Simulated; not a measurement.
# Tb3Ge4Ni4, PBEsol: a self-consistent calculation at fixed positions

Program: an electronic-structure code (development build), plane waves with its own PAW datasets. The cell is a known structure type with other elements put in, then strained and with its atoms displaced. It was generated, and needn't be a real material.

## Input

Lengths are in Å, energies in eV and positions fractional. Keys for the starting density, mixing and convergence are left out.

```yaml
crystal:
  lattice:
    - [-0.010412, 0.066388, 4.090648]
    - [0.037827, -6.407837, -0.104938]
    - [6.638611, 3.131009, -2.010135]
  atoms:
    - { symbol: Tb, position: [0.110426, 0.13086, 0.272095] }
    - { symbol: Tb, position: [0.894956, 0.866526, 0.766272] }
    - { symbol: Tb, position: [0.013586, 0.520827, 0.004769] }
    - { symbol: Ge, position: [0.161334, 0.729255, 0.420955] }
    - { symbol: Ge, position: [0.749905, 0.277874, 0.579076] }
    - { symbol: Ni, position: [0.321302, 0.16006, 0.649637] }
    - { symbol: Ni, position: [0.706751, 0.866861, 0.336036] }
    - { symbol: Ni, position: [0.244407, 0.511871, 0.647221] }
    - { symbol: Ni, position: [0.715062, 0.468077, 0.336434] }
    - { symbol: Ge, position: [0.548195, 0.838107, 0.03431] }
    - { symbol: Ge, position: [0.523841, 0.158081, 0.97788] }
kpoints:
  mp_grid: { grid: [5, 3, 3], shift: [0.0, 0.5, 0.5] }
magnetization:
  spin_polarized: false
scf:
  occupations: { method: fermi_dirac }
  lower_state_search: "off"
hamiltonian:
  pseudopotentials: { kind: paw }
  xc: pbesol
basis:
  ecutwfc: 420
```

## Result

- Free energy: -69736.0084 eV per cell, -6339.6371 eV per atom (its zero depends on the PAW datasets)
- Energy extrapolated to zero smearing: -69734.8205 eV per cell
- Valence electrons: 185
- k-points at the start of the run: 23
- Spin: not polarised

Electrons near each atom are the smooth valence density's integral over a sphere (radii in Å: Tb 1.40, Ge 1.40, Ni 1.38). The spheres may overlap, only waves up to 11 Å⁻¹ are summed, and the values aren't ionic charges.

| Atom | Electrons |
|---|---|
| Tb 1 | 17.22 |
| Tb 2 | 17.07 |
| Tb 3 | 17.01 |
| Ge 4 | 13.46 |
| Ge 5 | 13.52 |
| Ni 6 | 18.08 |
| Ni 7 | 18.21 |
| Ni 8 | 17.88 |
| Ni 9 | 17.83 |
| Ge 10 | 13.66 |
| Ge 11 | 13.40 |

Long-wave Fourier components of the smooth valence density, as its integral over the cell times exp(-iG·r), in electrons:

| h k l | d, Å | Re | Im |
|---|---|---|---|
| 0 0 1 | 6.652 | -18.6 | -3.23 |
| 0 1 0 | 5.798 | 2.66 | -1.22 |
| 0 1 -1 | 5.745 | -2.36 | 9.87 |
| 1 0 -1 | 3.914 | -27.3 | 7.08 |
| 1 0 0 | 3.903 | 6.41 | 5.67 |
| 0 1 1 | 3.666 | 17.3 | 4.85 |
| 0 1 -2 | 3.626 | 10.7 | -6.47 |
| 1 -1 0 | 3.499 | -2.68 | -5.25 |
| 1 1 -1 | 3.397 | 11.2 | 2.48 |
| 0 0 2 | 3.326 | -3.15 | 1.68 |
| 0 2 -1 | 3.203 | 4.79 | 1.25 |
| 1 -1 -1 | 3.110 | -14.4 | 8.35 |
| 1 -1 1 | 3.083 | -9.87 | 3.67 |
| 1 1 0 | 3.028 | -24.0 | 15.2 |

This state isn't known to be the ground state.
